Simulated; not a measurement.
# Tl3Pd3Gd3, a composed functional: a self-consistent calculation at fixed positions

Program: an electronic-structure code (development build), plane waves with its own PAW datasets. The cell is strained, with displaced atoms. It was generated, and needn't be a real material.

## Input

Lengths are in Å, energies in eV and positions fractional. Keys for the starting density, mixing and convergence are left out.

```yaml
crystal:
  lattice:
    - [3.859644, 6.654646, -0.061902]
    - [-3.785912, 6.612077, 0.069623]
    - [-0.064475, 0.002185, 3.748868]
  atoms:
    - { symbol: Tl, position: [0.252509, 0.772608, 0.990509] }
    - { symbol: Tl, position: [0.684642, 0.031293, 0.979108] }
    - { symbol: Tl, position: [0.988173, 0.225232, 0.014408] }
    - { symbol: Pd, position: [0.964679, 0.017161, 0.525745] }
    - { symbol: Pd, position: [0.317912, 0.317603, 0.985627] }
    - { symbol: Pd, position: [0.632736, 0.67285, 0.027619] }
    - { symbol: Gd, position: [0.580886, 0.405569, 0.512691] }
    - { symbol: Gd, position: [0.377366, 0.985902, 0.456439] }
    - { symbol: Gd, position: [0.96596, 0.639285, 0.46052] }
kpoints:
  mp_grid: { grid: [3, 3, 5], shift: [0.5, 0.5, 0.0] }
magnetization:
  spin_polarized: false
scf:
  occupations: { method: gaussian, width: 0.0193 }
  lower_state_search: "off"
hamiltonian:
  pseudopotentials: { kind: paw }
  xc: { exchange: pbe, correlation: lda }
basis:
  ecutwfc: 420
```

## Result

- Free energy: -83893.0638 eV per cell, -9321.4515 eV per atom (its zero depends on the PAW datasets)
- Energy extrapolated to zero smearing: -83893.0629 eV per cell
- Valence electrons: 147
- k-points at the start of the run: 23
- Spin: not polarised

Electrons near each atom are the smooth valence density's integral over a sphere (radii in Å: Tl 1.40, Pd 1.40, Gd 1.40). The spheres may overlap, only waves up to 11 Å⁻¹ are summed, and the values aren't ionic charges.

| Atom | Electrons |
|---|---|
| Tl 1 | 11.65 |
| Tl 2 | 11.62 |
| Tl 3 | 11.64 |
| Pd 4 | 17.70 |
| Pd 5 | 17.43 |
| Pd 6 | 17.51 |
| Gd 7 | 15.98 |
| Gd 8 | 16.09 |
| Gd 9 | 15.91 |

Long-wave Fourier components of the smooth valence density, as its integral over the cell times exp(-iG·r), in electrons:

| h k l | d, Å | Re | Im |
|---|---|---|---|
| 1 0 0 | 6.654 | -4.99 | 0.74 |
| 1 1 0 | 6.633 | 4.11 | -3.87 |
| 0 1 0 | 6.590 | 8.79 | 0.30 |
| 2 1 0 | 3.846 | 9.28 | 15.0 |
| 1 -1 0 | 3.821 | 17.2 | -7.86 |
| 1 2 0 | 3.809 | 18.0 | -11.1 |
| 0 0 1 | 3.747 | 2.51 | -3.54 |
| 2 0 0 | 3.327 | 13.3 | 4.65 |
| 2 2 0 | 3.317 | 6.73 | -8.33 |
| 1 0 -1 | 3.307 | -14.0 | -5.90 |
| 0 1 1 | 3.301 | -2.89 | -2.19 |
| 0 2 0 | 3.295 | 2.72 | -5.32 |
| 1 1 1 | 3.265 | -18.0 | 2.93 |
| 1 1 -1 | 3.261 | -7.22 | -11.4 |

This state isn't known to be the ground state.
